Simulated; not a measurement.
# W4Te7, r2SCAN: a self-consistent calculation at fixed positions

Program: an electronic-structure code (development build), plane waves with its own PAW datasets. The cell is a crystal's, with a point defect. It was generated, and needn't be a real material.

## Input

Lengths are in Å, energies in eV and positions fractional. Keys for the starting density, mixing and convergence are left out.

```yaml
crystal:
  lattice:
    - [6.493685, -0.099532, -0.0022]
    - [-0.055391, 3.429537, -0.005504]
    - [-0.004928, -0.022151, 13.884177]
  atoms:
    - { symbol: W, position: [0.536431, 0.006132, 0.993112] }
    - { symbol: W, position: [0.449956, 0.498735, 0.48506] }
    - { symbol: W, position: [0.904808, 0.492082, 0.994333] }
    - { symbol: W, position: [0.106004, 0.00078, 0.501444] }
    - { symbol: Te, position: [0.299026, 0.484944, 0.099258] }
    - { symbol: Te, position: [0.71142, 0.000178, 0.591054] }
    - { symbol: Te, position: [0.365672, 1.7e-05, 0.343717] }
    - { symbol: Te, position: [0.649437, 0.510574, 0.846724] }
    - { symbol: Te, position: [0.858771, 0.500204, 0.38912] }
    - { symbol: Te, position: [0.809014, 0.99739, 0.140824] }
    - { symbol: Te, position: [0.210112, 0.499935, 0.63823] }
kpoints:
  mp_grid: { grid: [3, 5, 2], shift: [0.0, 0.5, 0.5] }
magnetization:
  spin_polarized: false
scf:
  occupations: { method: cold, width: 0.0125 }
  lower_state_search: "off"
hamiltonian:
  pseudopotentials: { kind: paw }
  xc: r2scan
basis:
  ecutwfc: 500
```

## Result

- Free energy: -90550.8657 eV per cell, -8231.8969 eV per atom (its zero depends on the PAW datasets)
- Energy extrapolated to zero smearing: -90550.8657 eV per cell
- Valence electrons: 168
- k-points at the start of the run: 15
- Spin: not polarised

Electrons near each atom are the smooth valence density's integral over a sphere (radii in Å: W 1.40, Te 1.40). The spheres may overlap, only waves up to 11 Å⁻¹ are summed, and the values aren't ionic charges.

| Atom | Electrons |
|---|---|
| W 1 | 12.35 |
| W 2 | 12.54 |
| W 3 | 12.26 |
| W 4 | 12.53 |
| Te 5 | 14.20 |
| Te 6 | 14.18 |
| Te 7 | 14.26 |
| Te 8 | 14.24 |
| Te 9 | 14.15 |
| Te 10 | 14.21 |
| Te 11 | 14.32 |

Long-wave Fourier components of the smooth valence density, as its integral over the cell times exp(-iG·r), in electrons:

| h k l | d, Å | Re | Im |
|---|---|---|---|
| 0 0 1 | 13.884 | -12.3 | -11.0 |
| 0 0 2 | 6.942 | 46.0 | -9.99 |
| 1 0 0 | 6.491 | -11.6 | 9.82 |
| 1 0 -1 | 5.882 | 0.54 | 23.0 |
| 1 0 1 | 5.879 | -11.9 | 14.5 |
| 1 0 -2 | 4.743 | 11.6 | 11.7 |
| 1 0 2 | 4.739 | -11.2 | -8.98 |
| 0 0 3 | 4.628 | 4.43 | -9.45 |
| 1 0 -3 | 3.770 | 10.3 | -6.66 |
| 1 0 3 | 3.767 | -6.39 | -14.5 |
| 0 0 4 | 3.471 | -27.0 | -12.1 |
| 0 1 0 | 3.428 | -10.3 | -1.01 |
| 0 1 -1 | 3.331 | -6.45 | 12.6 |
| 0 1 1 | 3.326 | -8.31 | -14.5 |

This state isn't known to be the ground state.
